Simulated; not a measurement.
# H4Ti2Co2, a composed functional: a self-consistent calculation at fixed positions

Program: an electronic-structure code (development build), plane waves with its own PAW datasets. The cell is a known structure type with other elements put in, at an estimated volume. It was generated, and needn't be a real material.

## Input

Lengths are in Å, energies in eV and positions fractional. Keys for the starting density, mixing and convergence are left out.

```yaml
crystal:
  lattice:
    - [4.75624, 0.0, 0.0]
    - [-0.582397, 4.709254, 0.0]
    - [0.0, 0.0, 2.864049]
  atoms:
    - { symbol: H, position: [0.0, 0.0, 0.0] }
    - { symbol: Ti, position: [0.274, 0.231, 0.5] }
    - { symbol: Ti, position: [0.726, 0.769, 0.5] }
    - { symbol: H, position: [0.5, 0.0, 0.0] }
    - { symbol: H, position: [0.0, 0.5, 0.5] }
    - { symbol: H, position: [0.5, 0.5, 0.0] }
    - { symbol: Co, position: [0.2, 0.736, 0.0] }
    - { symbol: Co, position: [0.8, 0.264, 0.0] }
kpoints:
  mp_grid: { grid: [4, 4, 6], shift: [0.5, 0.0, 0.5] }
magnetization:
  spin_polarized: false
scf:
  occupations: { method: fermi_dirac }
  lower_state_search: "off"
hamiltonian:
  pseudopotentials: { kind: paw }
  xc: { exchange: { rpbe: 0.39, b88: 0.61 }, correlation: pbe }
basis:
  ecutwfc: 420
```

## Result

- Free energy: -15340.8781 eV per cell, -1917.6098 eV per atom (its zero depends on the PAW datasets)
- Energy extrapolated to zero smearing: -15340.7862 eV per cell
- Valence electrons: 62
- k-points at the start of the run: 24
- Spin: not polarised

Electrons near each atom are the smooth valence density's integral over a sphere (radii in Å: H 0.66, Ti 1.40, Co 1.39). The spheres may overlap, only waves up to 11 Å⁻¹ are summed, and the values aren't ionic charges.

| Atom | Electrons |
|---|---|
| H 1 | 0.74 |
| Ti 2 | 11.03 |
| Ti 3 | 11.03 |
| H 4 | 0.70 |
| H 5 | 0.67 |
| H 6 | 0.68 |
| Co 7 | 16.95 |
| Co 8 | 16.95 |

Long-wave Fourier components of the smooth valence density, as its integral over the cell times exp(-iG·r), in electrons:

| h k l | d, Å | Re | Im |
|---|---|---|---|
| 1 0 0 | 4.720 | 6.37 | 0.00 |
| 0 1 0 | 4.709 | -0.32 | 0.00 |
| 1 -1 0 | 3.559 | -10.7 | 0.00 |
| 1 1 0 | 3.146 | 8.68 | 0.00 |
| 0 0 1 | 2.864 | 11.9 | 0.00 |
| 1 0 1 | 2.449 | 7.65 | 0.00 |
| 1 0 -1 | 2.449 | 7.65 | 0.00 |
| 0 1 1 | 2.447 | -2.32 | 0.00 |
| 0 1 -1 | 2.447 | -2.32 | 0.00 |
| 2 0 0 | 2.360 | -26.8 | 0.00 |
| 0 2 0 | 2.355 | -30.7 | 0.00 |
| 1 -1 1 | 2.231 | -29.9 | 0.00 |
| 1 -1 -1 | 2.231 | -29.9 | 0.00 |
| 2 -1 0 | 2.222 | -15.1 | 0.00 |

This state isn't known to be the ground state.
